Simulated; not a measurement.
# TmZn, r2SCAN: a self-consistent calculation at fixed positions

Program: an electronic-structure code (development build), plane waves with its own PAW datasets. The cell is a known structure type with other elements put in, then strained and with its atoms displaced. It was generated, and needn't be a real material.

## Input

Lengths are in Å, energies in eV and positions fractional. Keys for the starting density, mixing and convergence are left out.

```yaml
crystal:
  lattice:
    - [3.426329, -0.042978, -0.020116]
    - [-0.042978, 3.445044, -0.003375]
    - [-0.020116, -0.003375, 3.50207]
  atoms:
    - { symbol: Tm, position: [0.580958, 0.437374, 0.450318] }
    - { symbol: Zn, position: [0.042059, 0.933204, 0.057417] }
kpoints:
  mp_grid: { grid: [5, 5, 5], shift: [0.0, 0.5, 0.0] }
magnetization:
  spin_polarized: false
scf:
  occupations: { method: fermi_dirac, width: 0.035 }
  lower_state_search: standard
hamiltonian:
  pseudopotentials: { kind: paw }
  xc: r2scan
basis:
  ecutwfc: 500
```

## Result

- Free energy: -16247.9256 eV per cell, -8123.9628 eV per atom (its zero depends on the PAW datasets)
- Energy extrapolated to zero smearing: -16247.8994 eV per cell
- Valence electrons: 35
- k-points at the start of the run: 63
- Spin: not polarised

Electrons near each atom are the smooth valence density's integral over a sphere (radii in Å: Tm 1.40, Zn 1.40). The spheres may overlap, only waves up to 11 Å⁻¹ are summed, and the values aren't ionic charges.

| Atom | Electrons |
|---|---|
| Tm 1 | 20.98 |
| Zn 2 | 11.41 |

Long-wave Fourier components of the smooth valence density, as its integral over the cell times exp(-iG·r), in electrons:

| h k l | d, Å | Re | Im |
|---|---|---|---|
| 0 0 1 | 3.502 | -7.68 | -8.54 |
| 0 1 0 | 3.444 | -7.34 | -2.79 |
| 1 0 0 | 3.425 | -5.99 | 5.88 |
| 1 0 -1 | 2.463 | 16.9 | -9.43 |
| 1 -1 0 | 2.460 | 14.4 | -15.6 |
| 0 1 -1 | 2.458 | 19.1 | 6.36 |
| 0 1 1 | 2.453 | 17.9 | 9.40 |
| 1 0 1 | 2.435 | 19.5 | -7.01 |
| 1 1 0 | 2.399 | 20.7 | -0.43 |
| 1 -1 -1 | 2.019 | 1.88 | 9.12 |
| 1 -1 1 | 2.006 | -6.63 | 1.09 |
| 1 1 -1 | 1.988 | -5.20 | 7.94 |
| 1 1 1 | 1.970 | -5.26 | -3.54 |
| 0 0 2 | 1.751 | 12.4 | 2.15 |

This state isn't known to be the ground state.
